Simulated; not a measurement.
# Nb6In2, PBE with spin-orbit coupling: a self-consistent calculation at fixed positions

Program: an electronic-structure code (development build), plane waves with its own PAW datasets. The cell is strained, with displaced atoms. It was generated, and needn't be a real material.

## Input

Lengths are in Å, energies in eV and positions fractional. Keys for the starting density, mixing and convergence are left out.

```yaml
crystal:
  lattice:
    - [5.456481, 0.062981, 0.080835]
    - [0.062981, 5.444094, 0.018152]
    - [0.080835, 0.018152, 5.512416]
  atoms:
    - { symbol: Nb, position: [0.289395, 0.010563, 0.51761] }
    - { symbol: Nb, position: [0.502897, 0.740969, 0.983288] }
    - { symbol: Nb, position: [0.764225, 0.989491, 0.478774] }
    - { symbol: Nb, position: [0.536233, 0.254051, 0.996588] }
    - { symbol: Nb, position: [0.995282, 0.520703, 0.753538] }
    - { symbol: Nb, position: [0.965789, 0.464315, 0.249062] }
    - { symbol: In, position: [0.973721, 0.040506, 0.027763] }
    - { symbol: In, position: [0.455889, 0.48517, 0.514456] }
kpoints:
  mp_grid: { grid: [4, 4, 3], shift: [0.5, 0.0, 0.5] }
magnetization:
  noncollinear: true
  spin_orbit: true
scf:
  occupations: { method: gaussian, width: 0.0216 }
hamiltonian:
  pseudopotentials: { kind: paw_fr }
  xc: pbe
basis:
  ecutwfc: 420
```

## Result

- Free energy: -38517.0822 eV per cell, -4814.6353 eV per atom (its zero depends on the PAW datasets)
- Energy extrapolated to zero smearing: -38517.0806 eV per cell
- Valence electrons: 104
- k-points at the start of the run: 24
- Spin: spinor wavefunctions, with every site's spin moment under 0.01 μB

Electrons near each atom are the smooth valence density's integral over a sphere (radii in Å: Nb 1.40, In 1.40). The spheres may overlap, only waves up to 11 Å⁻¹ are summed, and the values aren't ionic charges.

| Atom | Electrons |
|---|---|
| Nb 1 | 11.28 |
| Nb 2 | 11.23 |
| Nb 3 | 11.31 |
| Nb 4 | 11.35 |
| Nb 5 | 11.24 |
| Nb 6 | 11.31 |
| In 7 | 11.82 |
| In 8 | 11.74 |

Long-wave Fourier components of the smooth valence density, as its integral over the cell times exp(-iG·r), in electrons:

| h k l | d, Å | Re | Im |
|---|---|---|---|
| 0 0 1 | 5.511 | 0.27 | 0.20 |
| 1 0 0 | 5.454 | -1.35 | 4.24 |
| 0 1 0 | 5.443 | -0.87 | -4.73 |
| 1 0 1 | 3.934 | 6.50 | 2.33 |
| 1 1 0 | 3.897 | 1.34 | -0.15 |
| 0 1 1 | 3.884 | -4.18 | -4.27 |
| 0 1 -1 | 3.861 | 3.77 | 1.30 |
| 1 0 -1 | 3.821 | -1.71 | 9.50 |
| 1 -1 0 | 3.809 | -1.00 | 4.30 |
| 1 1 1 | 3.221 | 2.58 | -5.75 |
| 1 -1 1 | 3.157 | 1.23 | 1.03 |
| 1 1 -1 | 3.145 | 6.20 | -2.53 |
| 1 -1 -1 | 3.110 | -4.24 | 2.44 |
| 0 0 2 | 2.755 | 25.2 | -1.64 |

This state isn't known to be the ground state.
